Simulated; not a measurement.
# Rh4As4, r2SCAN: a self-consistent calculation at fixed positions

Program: an electronic-structure code (development build), plane waves with its own PAW datasets. The cell is disordered. It was generated, and needn't be a real material.

## Input

Lengths are in Å, energies in eV and positions fractional. Keys for the starting density, mixing and convergence are left out.

```yaml
crystal:
  lattice:
    - [4.872704, -0.949973, 0.721926]
    - [-0.323051, 4.774284, 0.650829]
    - [-0.289653, 0.242623, 5.338114]
  atoms:
    - { symbol: Rh, position: [0.20571, 0.13052, 0.427481] }
    - { symbol: Rh, position: [0.674762, 0.169503, 0.650496] }
    - { symbol: Rh, position: [0.737052, 0.722721, 0.460651] }
    - { symbol: Rh, position: [0.112217, 0.602752, 0.150464] }
    - { symbol: As, position: [0.568879, 0.041548, 0.125252] }
    - { symbol: As, position: [0.19639, 0.113391, 0.898716] }
    - { symbol: As, position: [0.594838, 0.546214, 0.065548] }
    - { symbol: As, position: [0.099856, 0.549928, 0.693678] }
kpoints:
  mp_grid: { grid: [4, 4, 4], shift: [0.5, 0.5, 0.0] }
magnetization:
  spin_polarized: false
scf:
  occupations: { method: gaussian, width: 0.0209 }
  lower_state_search: "off"
hamiltonian:
  pseudopotentials: { kind: paw }
  xc: r2scan
basis:
  ecutwfc: 500
```

## Result

- Free energy: -45117.0401 eV per cell, -5639.6300 eV per atom (its zero depends on the PAW datasets)
- Energy extrapolated to zero smearing: -45117.0390 eV per cell
- Valence electrons: 128
- k-points at the start of the run: 32
- Spin: not polarised

Electrons near each atom are the smooth valence density's integral over a sphere (radii in Å: Rh 1.40, As 1.40). The spheres may overlap, only waves up to 11 Å⁻¹ are summed, and the values aren't ionic charges.

| Atom | Electrons |
|---|---|
| Rh 1 | 16.40 |
| Rh 2 | 16.41 |
| Rh 3 | 16.46 |
| Rh 4 | 16.48 |
| As 5 | 14.60 |
| As 6 | 14.45 |
| As 7 | 14.37 |
| As 8 | 14.31 |

Long-wave Fourier components of the smooth valence density, as the integral over the cell of the density times exp(-iG·r), in electrons:

| h k l | d, Å | Re | Im |
|---|---|---|---|
| 0 0 1 | 5.216 | -0.25 | -4.42 |
| 1 0 0 | 4.837 | -0.43 | -2.98 |
| 0 1 0 | 4.593 | 0.42 | -4.14 |
| 0 1 1 | 3.871 | 7.85 | 2.27 |
| 1 -1 0 | 3.853 | -2.72 | -9.46 |
| 1 0 1 | 3.803 | -8.61 | -1.46 |
| 1 0 -1 | 3.336 | -9.61 | -16.9 |
| 1 -1 -1 | 3.209 | -5.22 | 6.75 |
| 0 1 -1 | 3.138 | -18.5 | -0.39 |
| 1 -1 1 | 2.999 | -9.03 | -8.59 |
| 1 1 0 | 2.976 | -23.0 | 4.94 |
| 1 1 1 | 2.864 | 5.37 | 5.52 |
| 0 0 2 | 2.608 | 10.0 | -18.9 |
| 0 1 2 | 2.503 | 11.2 | 18.9 |

This state isn't known to be the ground state.
